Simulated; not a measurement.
# Si4N6Na2, revPBE: a self-consistent calculation at fixed positions

Program: an electronic-structure code (development build), plane waves with its own PAW datasets. The cell is strained, with displaced atoms. It was generated, and needn't be a real material.

## Input

Lengths are in Å, energies in eV and positions fractional. Keys for the starting density, mixing and convergence are left out.

```yaml
crystal:
  lattice:
    - [4.596376, 2.851275, 0.039944]
    - [4.469542, -2.633016, 0.042382]
    - [-0.042415, 0.002162, -4.825247]
  atoms:
    - { symbol: Si, position: [0.019206, 0.325851, 0.998877] }
    - { symbol: Si, position: [0.989199, 0.665662, 0.521778] }
    - { symbol: Si, position: [0.67868, 0.988525, 0.007281] }
    - { symbol: Si, position: [0.333192, 0.011741, 0.495882] }
    - { symbol: "N", position: [0.066137, 0.384212, 0.615469] }
    - { symbol: "N", position: [0.914026, 0.621917, 0.13852] }
    - { symbol: "N", position: [0.634033, 0.92412, 0.630608] }
    - { symbol: "N", position: [0.370137, 0.07381, 0.122341] }
    - { symbol: "N", position: [0.207276, 0.794895, 0.525195] }
    - { symbol: "N", position: [0.817328, 0.175015, 0.016863] }
    - { symbol: Na, position: [0.344828, 0.648062, 0.011742] }
    - { symbol: Na, position: [0.663638, 0.331583, 0.537405] }
kpoints:
  mp_grid: { grid: [4, 4, 4], shift: [0.0, 0.5, 0.0] }
magnetization:
  spin_polarized: false
scf:
  occupations: { method: gaussian, width: 0.1066 }
  lower_state_search: "off"
hamiltonian:
  pseudopotentials: { kind: paw }
  xc: revpbe
basis:
  ecutwfc: 420
```

## Result

- Free energy: -7844.6187 eV per cell, -653.7182 eV per atom (its zero depends on the PAW datasets)
- Energy extrapolated to zero smearing: -7844.6187 eV per cell
- Valence electrons: 64
- k-points at the start of the run: 32
- Spin: not polarised

Electrons near each atom are the smooth valence density's integral over a sphere (radii in Å: Si 1.40, N 1.02, Na 1.40). The spheres may overlap, only waves up to 11 Å⁻¹ are summed, and the values aren't ionic charges.

| Atom | Electrons |
|---|---|
| Si 1 | 6.26 |
| Si 2 | 6.81 |
| Si 3 | 6.50 |
| Si 4 | 6.07 |
| N 5 | 5.52 |
| N 6 | 5.41 |
| N 7 | 5.36 |
| N 8 | 5.34 |
| N 9 | 5.41 |
| N 10 | 5.50 |
| Na 11 | 8.48 |
| Na 12 | 8.56 |

Long-wave Fourier components of the smooth valence density, as the integral over the cell of the density times exp(-iG·r), in electrons:

| h k l | d, Å | Re | Im |
|---|---|---|---|
| 0 0 1 | 4.825 | -0.05 | 1.33 |
| 1 0 0 | 4.790 | -0.96 | 0.55 |
| 0 1 0 | 4.593 | -1.47 | -0.07 |
| 1 1 0 | 4.529 | 2.90 | 0.52 |
| 1 0 -1 | 3.413 | 1.97 | -3.10 |
| 1 0 1 | 3.385 | -2.75 | -4.28 |
| 0 1 -1 | 3.344 | -1.53 | 3.80 |
| 1 1 -1 | 3.332 | 1.06 | -1.59 |
| 0 1 1 | 3.310 | 2.44 | 3.17 |
| 1 1 1 | 3.273 | -0.12 | 1.53 |
| 1 -1 0 | 2.740 | -15.8 | 1.29 |
| 2 1 0 | 2.699 | -10.2 | -0.81 |
| 1 2 0 | 2.593 | -8.13 | -0.31 |
| 0 0 2 | 2.412 | 18.7 | -17.0 |

This state isn't known to be the ground state.
